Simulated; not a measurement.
# ErNiSb, PBE +U: a self-consistent calculation at fixed positions

Program: an electronic-structure code (development build), plane waves with its own PAW datasets. The cell matches entry 1524278 of the Crystallography Open Database, at 0.984 times its volume per atom.

## Input

Lengths are in Å, energies in eV and positions fractional. Keys for the starting density, mixing and convergence are left out.

```yaml
crystal:
  lattice:
    - [0.0, 3.11844773, 3.11844773]
    - [3.11844773, 0.0, 3.11844773]
    - [3.11844773, 3.11844773, 0.0]
  atoms:
    - { symbol: Er, position: [0.5, 0.5, 0.5] }
    - { symbol: Ni, position: [0.25, 0.25, 0.25] }
    - { symbol: Sb, position: [0.0, 0.0, 0.0] }
kpoints:
  mp_grid: { grid: [5, 5, 5], shift: [0.0, 0.0, 0.0] }
magnetization:
  spin_polarized: true
scf:
  occupations: { method: cold, width: 0.0584 }
hamiltonian:
  pseudopotentials: { kind: paw }
  xc: pbe
  hubbard:
    projectors: all-electron-ortho-atomic
    sites:
      - { species: Er, l: f, u_eff: 2.8 }
      - { species: Ni, l: d, u_eff: 6.14 }
basis:
  ecutwfc: 420
```

## Result

- Free energy: -24410.7373 eV per cell, -8136.9124 eV per atom (its zero depends on the PAW datasets)
- Energy extrapolated to zero smearing: -24410.7365 eV per cell
- Valence electrons: 55
- k-points at the start of the run: 63 (the crystal's symmetry wasn't imposed)
- Spin: collinear
- Total spin moment of the cell: about 3.0 μB

Electrons near each atom are the smooth valence density's integral over a sphere (radii in Å: Er 1.40, Ni 1.38, Sb 1.40). The spheres may overlap, only waves up to 11 Å⁻¹ are summed, and the values aren't ionic charges. The spin moments are the program's own, from other spheres that don't overlap.

| Atom | Electrons | Spin moment, μB |
|---|---|---|
| Er 1 | 19.94 | 2.90 |
| Ni 2 | 17.97 | 0.02 |
| Sb 3 | 13.26 | 0.00 |

Long-wave Fourier components of the smooth valence density, as its integral over the cell times exp(-iG·r), in electrons:

| h k l | d, Å | Re | Im |
|---|---|---|---|
| 0 0 1 | 3.601 | -5.80 | -14.9 |
| 0 1 0 | 3.601 | -5.80 | -14.9 |
| 1 0 0 | 3.601 | -5.80 | -14.9 |
| 1 1 1 | 3.601 | -5.80 | 14.9 |
| 0 1 1 | 3.118 | 9.92 | 0.00 |
| 1 0 1 | 3.118 | 9.92 | 0.00 |
| 1 1 0 | 3.118 | 9.92 | 0.00 |
| 0 1 -1 | 2.205 | 29.1 | 0.00 |
| 1 0 -1 | 2.205 | 29.1 | 0.00 |
| 1 1 2 | 2.205 | 29.1 | 0.00 |
| 1 2 1 | 2.205 | 29.1 | 0.00 |
| 1 -1 0 | 2.205 | 29.1 | 0.00 |
| 2 1 1 | 2.205 | 29.1 | 0.00 |
| 0 1 2 | 1.881 | -4.00 | 9.93 |

This state isn't known to be the ground state. An open f shell has many self-consistent states, and a run often ends in a higher one.
